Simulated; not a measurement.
# SLu, PBE: a self-consistent calculation at fixed positions

Program: an electronic-structure code (development build), plane waves with its own PAW datasets. The cell matches entry 1537812 of the Crystallography Open Database, at 1.049 times its volume per atom.

## Input

Lengths are in Å, energies in eV and positions fractional. Keys for the starting density, mixing and convergence are left out.

```yaml
crystal:
  lattice:
    - [0.0, 2.702631, 2.702631]
    - [2.702631, 0.0, 2.702631]
    - [2.702631, 2.702631, 0.0]
  atoms:
    - { symbol: S, position: [0.5, 0.5, 0.5] }
    - { symbol: Lu, position: [0.0, 0.0, 0.0] }
kpoints:
  mp_grid: { grid: [6, 6, 6], shift: [0.0, 0.0, 0.0] }
magnetization:
  spin_polarized: false
scf:
  occupations: { method: fermi_dirac }
  lower_state_search: "off"
hamiltonian:
  pseudopotentials: { kind: paw }
  xc: pbe
basis:
  ecutwfc: 420
```

## Result

- Free energy: -15638.1466 eV per cell, -7819.0733 eV per atom (its zero depends on the PAW datasets)
- Energy extrapolated to zero smearing: -15638.1386 eV per cell
- Valence electrons: 31
- k-points at the start of the run: 16
- Spin: not polarised

Electrons near each atom are the smooth valence density's integral over a sphere (radii in Å: S 1.32, Lu 1.40). The spheres may overlap, only waves up to 11 Å⁻¹ are summed, and the values aren't ionic charges.

| Atom | Electrons |
|---|---|
| S 1 | 5.56 |
| Lu 2 | 22.99 |

Long-wave Fourier components of the smooth valence density, as its integral over the cell times exp(-iG·r), in electrons:

| h k l | d, Å | Re | Im |
|---|---|---|---|
| 0 0 1 | 3.121 | 14.7 | 0.00 |
| 0 1 0 | 3.121 | 14.7 | 0.00 |
| 1 0 0 | 3.121 | 14.7 | 0.00 |
| 1 1 1 | 3.121 | 14.7 | 0.00 |
| 0 1 1 | 2.703 | 18.2 | 0.00 |
| 1 0 1 | 2.703 | 18.2 | 0.00 |
| 1 1 0 | 2.703 | 18.2 | 0.00 |
| 0 1 -1 | 1.911 | 12.6 | 0.00 |
| 1 0 -1 | 1.911 | 12.6 | 0.00 |
| 1 1 2 | 1.911 | 12.6 | 0.00 |
| 1 2 1 | 1.911 | 12.6 | 0.00 |
| 1 -1 0 | 1.911 | 12.6 | 0.00 |
| 2 1 1 | 1.911 | 12.6 | 0.00 |
| 0 1 2 | 1.630 | 9.65 | 0.00 |

This state isn't known to be the ground state.
